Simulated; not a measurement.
# Bi2O4ISm, PBE: a self-consistent calculation at fixed positions

Program: an electronic-structure code (development build), plane waves with its own PAW datasets. The cell is strained, with displaced atoms. It was generated, and needn't be a real material.

## Input

Lengths are in Å, energies in eV and positions fractional. Keys for the starting density, mixing and convergence are left out.

```yaml
crystal:
  lattice:
    - [3.851444, 0.02826, 0.05528]
    - [0.02826, 3.791555, 0.024536]
    - [0.134695, 0.059784, 9.424252]
  atoms:
    - { symbol: Bi, position: [0.498832, 0.511577, 0.752634] }
    - { symbol: Bi, position: [0.48562, 0.501319, 0.269809] }
    - { symbol: O, position: [0.497072, 0.93764, 0.838403] }
    - { symbol: O, position: [0.982729, 0.487336, 0.86201] }
    - { symbol: O, position: [0.524191, 0.012572, 0.089754] }
    - { symbol: O, position: [0.974626, 0.523727, 0.144073] }
    - { symbol: I, position: [0.000267, 0.990868, 0.502475] }
    - { symbol: Sm, position: [0.00207, 0.018442, 0.004949] }
kpoints:
  mp_grid: { grid: [5, 5, 2], shift: [0.5, 0.0, 0.0] }
magnetization:
  spin_polarized: false
scf:
  occupations: { method: fermi_dirac }
  lower_state_search: "off"
hamiltonian:
  pseudopotentials: { kind: paw }
  xc: pbe
basis:
  ecutwfc: 420
```

## Result

- Free energy: -42817.1527 eV per cell, -5352.1441 eV per atom (its zero depends on the PAW datasets)
- Energy extrapolated to zero smearing: -42816.8262 eV per cell
- Valence electrons: 87
- k-points at the start of the run: 26
- Spin: not polarised

Electrons near each atom are the smooth valence density's integral over a sphere (radii in Å: Bi 1.40, O 0.95, I 1.40, Sm 1.40). The spheres may overlap, only waves up to 11 Å⁻¹ are summed, and the values aren't ionic charges.

| Atom | Electrons |
|---|---|
| Bi 1 | 13.30 |
| Bi 2 | 12.64 |
| O 3 | 5.89 |
| O 4 | 5.76 |
| O 5 | 5.74 |
| O 6 | 5.70 |
| I 7 | 15.13 |
| Sm 8 | 14.17 |

Long-wave Fourier components of the smooth valence density, as its integral over the cell times exp(-iG·r), in electrons:

| h k l | d, Å | Re | Im |
|---|---|---|---|
| 0 0 1 | 9.421 | 12.7 | 1.63 |
| 0 0 2 | 4.710 | 1.46 | 1.94 |
| 1 0 0 | 3.850 | 3.34 | 0.92 |
| 0 1 0 | 3.791 | 3.03 | 2.09 |
| 1 0 1 | 3.600 | -1.00 | -0.55 |
| 0 1 1 | 3.532 | -1.58 | 0.19 |
| 1 0 -1 | 3.529 | -0.85 | 3.38 |
| 0 1 -1 | 3.502 | 1.41 | -2.03 |
| 0 0 3 | 3.140 | -12.2 | -4.68 |
| 1 0 2 | 3.023 | 33.9 | -2.17 |
| 0 1 2 | 2.971 | 34.7 | -5.32 |
| 1 0 -2 | 2.940 | 30.8 | 3.50 |
| 0 1 -2 | 2.936 | 36.3 | 1.32 |
| 1 1 0 | 2.721 | 14.6 | -1.89 |

This state isn't known to be the ground state.
